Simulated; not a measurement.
# Ce, a composed functional: a self-consistent calculation at fixed positions

Program: an electronic-structure code (development build), plane waves with its own PAW datasets. The system is an isolated atom, molecule or cluster in a periodic box.

## Input

Lengths are in Å, energies in eV and positions fractional. Keys for the starting density, mixing and convergence are left out.

```yaml
crystal:
  lattice:
    - [11.759776, 0.0, 0.0]
    - [0.0, 8.560932, 0.0]
    - [0.0, 0.0, 10.661497]
  atoms:
    - { symbol: Ce, position: [0.877107, 0.03742, 0.651998] }
kpoints:
  mp_grid: { grid: [1, 1, 1], shift: [0.0, 0.0, 0.0] }
magnetization:
  spin_polarized: false
scf:
  occupations: { method: gaussian, width: 0.2742 }
  lower_state_search: "off"
hamiltonian:
  pseudopotentials: { kind: paw }
  xc: { exchange: b88, correlation: vwn5 }
basis:
  ecutwfc: 420
```

## Result

- Free energy: -6664.2100 eV per cell, -6664.2100 eV per atom (its zero depends on the PAW datasets)
- Energy extrapolated to zero smearing: -6663.8626 eV per cell
- Valence electrons: 12
- k-points at the start of the run: 1
- Spin: not polarised

Electrons near each atom are the smooth valence density's integral over a sphere (radii in Å: Ce 1.40). The spheres may overlap, only waves up to 11 Å⁻¹ are summed, and the values aren't ionic charges.

| Atom | Electrons |
|---|---|
| Ce 1 | 9.21 |

Long-wave Fourier components of the smooth valence density, as its integral over the cell times exp(-iG·r), in electrons:

| h k l | d, Å | Re | Im |
|---|---|---|---|
| 1 0 0 | 11.760 | 7.89 | 7.68 |
| 0 0 1 | 10.662 | -6.24 | 8.82 |
| 0 1 0 | 8.561 | 9.91 | -2.37 |
| 1 0 1 | 7.899 | -9.83 | 1.82 |
| 1 0 -1 | 7.899 | 1.56 | -9.88 |
| 1 1 0 | 6.921 | 8.14 | 4.85 |
| 1 -1 0 | 6.921 | 5.06 | 8.01 |
| 0 1 1 | 6.675 | -3.46 | 8.66 |
| 0 1 -1 | 6.675 | -7.01 | -6.15 |
| 2 0 0 | 5.880 | 0.23 | 8.83 |
| 1 1 1 | 5.805 | -7.97 | 3.54 |
| 1 1 -1 | 5.805 | -0.69 | -8.69 |
| 1 -1 1 | 5.805 | -8.71 | -0.46 |
| 1 -1 -1 | 5.805 | 3.33 | -8.06 |

This state isn't known to be the ground state.
